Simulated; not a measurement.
# S4N4C4Ca2, r2SCAN: a self-consistent calculation at fixed positions

Program: an electronic-structure code (development build), plane waves with its own PAW datasets. The cell is strained, with displaced atoms. It was generated, and needn't be a real material.

## Input

Lengths are in Å, energies in eV and positions fractional. Keys for the starting density, mixing and convergence are left out.

```yaml
crystal:
  lattice:
    - [4.774125, 3.264928, 0.027595]
    - [4.771617, -3.261174, 0.070292]
    - [0.031702, 0.052358, -7.843527]
  atoms:
    - { symbol: S, position: [0.732649, 0.856354, 0.32509] }
    - { symbol: S, position: [0.147577, 0.264726, 0.171808] }
    - { symbol: S, position: [0.257746, 0.140381, 0.67722] }
    - { symbol: S, position: [0.852937, 0.735629, 0.826992] }
    - { symbol: "N", position: [0.777984, 0.343096, 0.558683] }
    - { symbol: "N", position: [0.669035, 0.219628, 0.949041] }
    - { symbol: "N", position: [0.230817, 0.64973, 0.447565] }
    - { symbol: "N", position: [0.350951, 0.774481, 0.050308] }
    - { symbol: C, position: [0.976682, 0.262405, 0.607067] }
    - { symbol: C, position: [0.751378, 0.018811, 0.899705] }
    - { symbol: C, position: [0.026005, 0.735269, 0.398104] }
    - { symbol: C, position: [0.250428, 0.974561, 0.107159] }
    - { symbol: Ca, position: [0.592814, 0.406534, 0.250823] }
    - { symbol: Ca, position: [0.404047, 0.592871, 0.75244] }
kpoints:
  mp_grid: { grid: [4, 4, 3], shift: [0.0, 0.5, 0.0] }
magnetization:
  spin_polarized: false
scf:
  occupations: { method: fermi_dirac, width: 0.1355 }
  lower_state_search: "off"
hamiltonian:
  pseudopotentials: { kind: paw }
  xc: r2scan
basis:
  ecutwfc: 500
```

## Result

- Free energy: -9819.3977 eV per cell, -701.3856 eV per atom (its zero depends on the PAW datasets)
- Energy extrapolated to zero smearing: -9819.3977 eV per cell
- Valence electrons: 80
- k-points at the start of the run: 24
- Spin: not polarised

Electrons near each atom are the smooth valence density's integral over a sphere (radii in Å: S 1.32, N 1.02, C 1.06, Ca 1.40). The spheres may overlap, only waves up to 11 Å⁻¹ are summed, and the values aren't ionic charges.

| Atom | Electrons |
|---|---|
| S 1 | 5.58 |
| S 2 | 5.68 |
| S 3 | 5.72 |
| S 4 | 5.72 |
| N 5 | 5.44 |
| N 6 | 5.43 |
| N 7 | 5.36 |
| N 8 | 5.37 |
| C 9 | 4.99 |
| C 10 | 4.97 |
| C 11 | 4.74 |
| C 12 | 4.84 |
| Ca 13 | 8.30 |
| Ca 14 | 8.31 |

Long-wave Fourier components of the smooth valence density, as the integral over the cell of the density times exp(-iG·r), in electrons:

| h k l | d, Å | Re | Im |
|---|---|---|---|
| 0 0 1 | 7.843 | 0.43 | 0.24 |
| 1 0 0 | 5.389 | -5.23 | 0.09 |
| 0 1 0 | 5.385 | -5.78 | 0.05 |
| 1 1 0 | 4.773 | 14.4 | -0.42 |
| 0 1 -1 | 4.470 | 8.60 | 0.10 |
| 1 0 1 | 4.457 | -7.18 | 1.00 |
| 1 0 -1 | 4.426 | -7.85 | -0.32 |
| 0 1 1 | 4.410 | 7.79 | 0.15 |
| 1 1 -1 | 4.089 | -0.13 | -0.39 |
| 1 1 1 | 4.066 | 0.70 | 0.12 |
| 0 0 2 | 3.921 | -6.19 | -0.03 |
| 1 -1 0 | 3.263 | -1.42 | 1.02 |
| 0 1 -2 | 3.192 | 18.5 | 0.40 |
| 1 0 2 | 3.182 | -4.32 | -0.01 |

This state isn't known to be the ground state.
